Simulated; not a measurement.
# Ni2F4, LDA +U: a self-consistent calculation at fixed positions

Program: an electronic-structure code (development build), plane waves with its own PAW datasets. The cell is a known structure type with other elements put in, at an estimated volume. It was generated, and needn't be a real material.

## Input

Lengths are in Å, energies in eV and positions fractional. Keys for the starting density, mixing and convergence are left out.

```yaml
crystal:
  lattice:
    - [4.75193986, 0.0, 0.0]
    - [0.0, 4.75193986, 0.0]
    - [0.0, 0.0, 3.12369564]
  atoms:
    - { symbol: Ni, position: [0.0, 0.0, 0.0], spin: 2.0 }
    - { symbol: Ni, position: [0.5, 0.5, 0.5], spin: -2.0 }
    - { symbol: F, position: [0.304, 0.304, 0.0] }
    - { symbol: F, position: [0.696, 0.696, 0.0] }
    - { symbol: F, position: [0.804, 0.196, 0.5] }
    - { symbol: F, position: [0.196, 0.804, 0.5] }
kpoints:
  mp_grid: { grid: [4, 4, 6], shift: [0.5, 0.5, 0.0] }
magnetization:
  spin_polarized: true
scf:
  occupations: { method: fermi_dirac }
hamiltonian:
  pseudopotentials: { kind: paw }
  xc: lda
  hubbard:
    projectors: all-electron-ortho-atomic
    sites: [{ species: Ni, l: d, u_eff: 5.77 }]
basis:
  ecutwfc: 420
```

## Result

- Free energy: -14718.0517 eV per cell, -2453.0086 eV per atom (its zero depends on the PAW datasets)
- Energy extrapolated to zero smearing: -14718.0517 eV per cell
- Valence electrons: 64
- k-points at the start of the run: 24
- Spin: collinear
- Total spin moment of the cell: about 0.0 μB

Electrons near each atom are the smooth valence density's integral over a sphere (radii in Å: Ni 1.38, F 0.96). The spheres may overlap, only waves up to 11 Å⁻¹ are summed, and the values aren't ionic charges. The spin moments are the program's own, from other spheres that don't overlap.

| Atom | Electrons | Spin moment, μB |
|---|---|---|
| Ni 1 | 17.43 | 1.73 |
| Ni 2 | 17.43 | -1.73 |
| F 3 | 6.70 | -0.03 |
| F 4 | 6.70 | -0.03 |
| F 5 | 6.70 | 0.03 |
| F 6 | 6.70 | 0.03 |

Long-wave Fourier components of the smooth valence density, as its integral over the cell times exp(-iG·r), in electrons:

| h k l | d, Å | Re | Im |
|---|---|---|---|
| 1 1 0 | 3.360 | 30.5 | 0.00 |
| 1 -1 0 | 3.360 | 30.5 | 0.00 |
| 0 1 1 | 2.610 | 18.3 | 0.00 |
| 0 1 -1 | 2.610 | 18.3 | 0.00 |
| 1 0 1 | 2.610 | 18.3 | 0.00 |
| 1 0 -1 | 2.610 | 18.3 | 0.00 |
| 0 2 0 | 2.376 | 9.19 | 0.00 |
| 2 0 0 | 2.376 | 9.19 | 0.00 |
| 1 1 1 | 2.288 | -16.1 | 0.00 |
| 1 1 -1 | 2.288 | -16.1 | 0.00 |
| 1 -1 1 | 2.288 | 16.1 | 0.00 |
| 1 -1 -1 | 2.288 | 16.1 | 0.00 |
| 1 2 0 | 2.125 | 9.99 | 0.00 |
| 1 -2 0 | 2.125 | -9.99 | 0.00 |

This state isn't known to be the ground state.
